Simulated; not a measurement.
# Mn2W2O8, PBE +U: a self-consistent calculation at fixed positions

Program: an electronic-structure code (development build), plane waves with its own PAW datasets. The cell is strained, with displaced atoms. It was generated, and needn't be a real material.

## Input

Lengths are in Å, energies in eV and positions fractional. Keys for the starting density, mixing and convergence are left out.

```yaml
crystal:
  lattice:
    - [4.660547, 0.044047, -0.096531]
    - [0.052562, 5.804263, -0.043075]
    - [-0.195874, -0.038262, 4.896839]
  atoms:
    - { symbol: Mn, position: [0.512463, 0.684985, 0.249953], spin: 4.5 }
    - { symbol: Mn, position: [0.497798, 0.310913, 0.751], spin: -4.5 }
    - { symbol: W, position: [0.002812, 0.172163, 0.242679], spin: 1.0 }
    - { symbol: W, position: [0.993812, 0.821592, 0.749395], spin: -1.0 }
    - { symbol: O, position: [0.208688, 0.105922, 0.947487] }
    - { symbol: O, position: [0.78605, 0.10303, 0.569013] }
    - { symbol: O, position: [0.788792, 0.892471, 0.054526] }
    - { symbol: O, position: [0.22575, 0.904982, 0.445163] }
    - { symbol: O, position: [0.239428, 0.372775, 0.392784] }
    - { symbol: O, position: [0.749294, 0.372346, 0.109985] }
    - { symbol: O, position: [0.741237, 0.620332, 0.609531] }
    - { symbol: O, position: [0.236239, 0.627676, 0.900042] }
kpoints:
  mp_grid: { grid: [4, 3, 4], shift: [0.0, 0.0, 0.5] }
magnetization:
  spin_polarized: true
scf:
  occupations: { method: cold, width: 0.0207 }
hamiltonian:
  pseudopotentials: { kind: paw }
  xc: pbe
  hubbard:
    projectors: all-electron-ortho-atomic
    sites: [{ species: Mn, l: d, u_eff: 3.12 }]
basis:
  ecutwfc: 420
```

## Result

- Free energy: -33108.4389 eV per cell, -2759.0366 eV per atom (its zero depends on the PAW datasets)
- Energy extrapolated to zero smearing: -33108.4389 eV per cell
- Valence electrons: 106
- k-points at the start of the run: 24
- Spin: collinear
- Total spin moment of the cell: about 0.0 μB

Electrons near each atom are the smooth valence density's integral over a sphere (radii in Å: Mn 1.40, W 1.40, O 0.95). The spheres may overlap, only waves up to 11 Å⁻¹ are summed, and the values aren't ionic charges. The spin moments are the program's own, from other spheres that don't overlap.

| Atom | Electrons | Spin moment, μB |
|---|---|---|
| Mn 1 | 14.27 | 4.04 |
| Mn 2 | 14.26 | -4.03 |
| W 3 | 14.10 | -0.02 |
| W 4 | 13.99 | 0.02 |
| O 5 | 5.87 | -0.01 |
| O 6 | 5.81 | -0.01 |
| O 7 | 5.86 | 0.01 |
| O 8 | 5.80 | 0.01 |
| O 9 | 5.85 | 0.00 |
| O 10 | 5.87 | 0.00 |
| O 11 | 5.84 | 0.01 |
| O 12 | 5.88 | 0.00 |

Long-wave Fourier components of the smooth valence density, as its integral over the cell times exp(-iG·r), in electrons:

| h k l | d, Å | Re | Im |
|---|---|---|---|
| 0 1 0 | 5.803 | 2.14 | -0.31 |
| 0 0 1 | 4.891 | 0.82 | 0.18 |
| 1 0 0 | 4.652 | 0.59 | 1.01 |
| 0 1 -1 | 3.767 | -0.97 | -0.30 |
| 0 1 1 | 3.714 | 1.12 | 0.23 |
| 1 1 0 | 3.662 | 18.1 | -0.71 |
| 1 -1 0 | 3.599 | 20.9 | -0.50 |
| 1 0 -1 | 3.478 | 1.33 | 0.01 |
| 1 0 1 | 3.274 | 0.99 | 0.16 |
| 1 1 -1 | 3.014 | 32.4 | 0.47 |
| 1 -1 -1 | 2.953 | -29.5 | 0.91 |
| 0 2 0 | 2.901 | -17.8 | -0.80 |
| 1 1 1 | 2.855 | -30.1 | 1.29 |
| 1 -1 1 | 2.848 | 29.2 | -0.91 |

This state isn't known to be the ground state.
